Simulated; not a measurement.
# Ru2Cr4O8, a composed functional: a self-consistent calculation at fixed positions

Program: an electronic-structure code (development build), plane waves with its own PAW datasets. The cell is a known structure type with other elements put in, then strained and with its atoms displaced. It was generated, and needn't be a real material.

## Input

Lengths are in Å, energies in eV and positions fractional. Keys for the starting density, mixing and convergence are left out.

```yaml
crystal:
  lattice:
    - [0.088732, 4.243095, 4.448918]
    - [4.267991, 0.072529, 4.465121]
    - [4.333898, 4.325205, 0.006622]
  atoms:
    - { symbol: Ru, position: [0.971418, 0.022884, 0.035806] }
    - { symbol: Ru, position: [0.271489, 0.234128, 0.258015] }
    - { symbol: Cr, position: [0.651488, 0.606374, 0.603579] }
    - { symbol: Cr, position: [0.114912, 0.645953, 0.618651] }
    - { symbol: Cr, position: [0.603671, 0.644631, 0.127104] }
    - { symbol: Cr, position: [0.604139, 0.136773, 0.633913] }
    - { symbol: O, position: [0.359211, 0.383215, 0.372984] }
    - { symbol: O, position: [0.353999, 0.887428, 0.876868] }
    - { symbol: O, position: [0.333829, 0.417521, 0.878667] }
    - { symbol: O, position: [0.878958, 0.3964, 0.856237] }
    - { symbol: O, position: [0.837874, 0.382028, 0.38315] }
    - { symbol: O, position: [0.901547, 0.891694, 0.83328] }
    - { symbol: O, position: [0.381662, 0.859718, 0.398913] }
    - { symbol: O, position: [0.85993, 0.900113, 0.3654] }
kpoints:
  mp_grid: { grid: [4, 4, 4], shift: [0.0, 0.0, 0.0] }
magnetization:
  spin_polarized: false
scf:
  occupations: { method: fermi_dirac }
  lower_state_search: "off"
hamiltonian:
  pseudopotentials: { kind: paw }
  xc: { exchange: { rpbe: 0.44, slater: 0.56 }, correlation: pbe }
basis:
  ecutwfc: 420
```

## Result

- Free energy: -29358.7393 eV per cell, -2097.0528 eV per atom (its zero depends on the PAW datasets)
- Energy extrapolated to zero smearing: -29358.4444 eV per cell
- Valence electrons: 136
- k-points at the start of the run: 36
- Spin: not polarised

Electrons near each atom are the smooth valence density's integral over a sphere (radii in Å: Ru 1.40, Cr 1.40, O 0.95). The spheres may overlap, only waves up to 11 Å⁻¹ are summed, and the values aren't ionic charges.

| Atom | Electrons |
|---|---|
| Ru 1 | 16.27 |
| Ru 2 | 15.83 |
| Cr 3 | 13.57 |
| Cr 4 | 13.59 |
| Cr 5 | 13.27 |
| Cr 6 | 13.31 |
| O 7 | 5.70 |
| O 8 | 5.61 |
| O 9 | 5.59 |
| O 10 | 5.66 |
| O 11 | 5.62 |
| O 12 | 5.57 |
| O 13 | 5.70 |
| O 14 | 5.84 |

Long-wave Fourier components of the smooth valence density, as its integral over the cell times exp(-iG·r), in electrons:

| h k l | d, Å | Re | Im |
|---|---|---|---|
| 1 1 1 | 5.051 | -3.61 | -4.98 |
| 0 0 1 | 5.041 | -7.47 | 1.37 |
| 0 1 0 | 4.933 | -2.72 | 3.23 |
| 1 0 0 | 4.909 | -4.52 | 4.38 |
| 1 1 0 | 4.454 | 1.93 | 0.83 |
| 0 1 1 | 4.254 | 1.90 | -4.55 |
| 1 0 1 | 4.246 | 1.15 | 1.75 |
| 1 2 1 | 3.084 | 18.9 | -7.48 |
| 0 1 -1 | 3.077 | 19.6 | 1.61 |
| 2 1 1 | 3.070 | 19.2 | -1.16 |
| 1 0 -1 | 3.068 | 18.0 | -4.58 |
| 1 1 2 | 3.061 | 18.8 | -9.26 |
| 1 -1 0 | 2.952 | 17.2 | -1.40 |
| 2 2 1 | 2.674 | 17.2 | -19.9 |

This state isn't known to be the ground state.
